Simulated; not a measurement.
# Rb2NaF6Cr, r2SCAN +U: a self-consistent calculation at fixed positions

Program: an electronic-structure code (development build), plane waves with its own PAW datasets. The cell is a crystal's, with a point defect. It was generated, and needn't be a real material. It carries a charge of -1 e.

## Input

Lengths are in Å, energies in eV and positions fractional. Keys for the starting density, mixing and convergence are left out.

```yaml
crystal:
  lattice:
    - [-0.132539, 4.521276, 4.188134]
    - [4.017497, -0.032601, 4.088196]
    - [4.102093, 4.505934, -0.117196]
  atoms:
    - { symbol: Rb, position: [0.242736, 0.271874, 0.245399] }
    - { symbol: Rb, position: [0.745854, 0.761012, 0.750274] }
    - { symbol: Na, position: [0.500517, 0.506764, 0.503428] }
    - { symbol: F, position: [0.994827, 0.004109, 0.006528] }
    - { symbol: F, position: [0.765661, 0.220129, 0.220225] }
    - { symbol: Cr, position: [0.23653, 0.772368, 0.216956] }
    - { symbol: F, position: [0.219158, 0.771347, 0.763605] }
    - { symbol: F, position: [0.777804, 0.236577, 0.765432] }
    - { symbol: F, position: [0.228373, 0.223575, 0.774774] }
    - { symbol: F, position: [0.772806, 0.786679, 0.222069] }
kpoints:
  mp_grid: { grid: [4, 4, 4], shift: [0.5, 0.5, 0.5] }
magnetization:
  spin_polarized: false
scf:
  occupations: { method: fermi_dirac }
  lower_state_search: "off"
hamiltonian:
  pseudopotentials: { kind: paw }
  xc: r2scan
  hubbard:
    projectors: all-electron-ortho-atomic
    sites: [{ species: Cr, l: d, u_eff: 4.71 }]
total_charge: -1
basis:
  ecutwfc: 500
```

## Result

- Free energy: -16270.3213 eV per cell, -1627.0321 eV per atom (its zero depends on the PAW datasets)
- Energy extrapolated to zero smearing: -16270.2119 eV per cell
- Valence electrons: 84
- k-points at the start of the run: 32
- Spin: not polarised

Electrons near each atom are the smooth valence density's integral over a sphere (radii in Å: Rb 1.40, Na 1.40, F 0.96, Cr 1.40). The spheres may overlap, only waves up to 11 Å⁻¹ are summed, and the values aren't ionic charges.

| Atom | Electrons |
|---|---|
| Rb 1 | 7.52 |
| Rb 2 | 7.51 |
| Na 3 | 8.53 |
| F 4 | 6.64 |
| F 5 | 6.68 |
| Cr 6 | 12.91 |
| F 7 | 6.69 |
| F 8 | 6.71 |
| F 9 | 6.69 |
| F 10 | 6.69 |

Eigenvalues of the Hubbard occupation matrices (for one spin):

- Cr 6 3d: 0.03 0.04 0.34 0.99 0.99

Long-wave Fourier components of the smooth valence density, as the integral over the cell of the density times exp(-iG·r), in electrons:

| h k l | d, Å | Re | Im |
|---|---|---|---|
| 1 0 0 | 5.036 | 4.58 | -4.77 |
| 0 0 1 | 5.013 | 5.77 | -4.68 |
| 0 1 0 | 4.867 | 4.98 | 5.03 |
| 1 1 1 | 4.819 | 5.88 | -4.39 |
| 1 0 1 | 4.530 | 10.4 | -1.05 |
| 1 1 0 | 4.192 | 20.0 | 0.65 |
| 0 1 1 | 4.122 | 19.9 | -0.40 |
| 0 1 -1 | 3.084 | 6.80 | 1.41 |
| 2 1 1 | 3.070 | 6.45 | 1.30 |
| 1 -1 0 | 3.066 | 6.25 | 1.07 |
| 1 1 2 | 3.032 | 6.83 | -5.19 |
| 1 0 -1 | 3.019 | 14.0 | -0.74 |
| 1 2 1 | 2.865 | 13.6 | -3.65 |
| 2 0 1 | 2.706 | -4.33 | 3.89 |

This state isn't known to be the ground state. Spin polarisation was switched off, and a magnetic state may lie much lower.
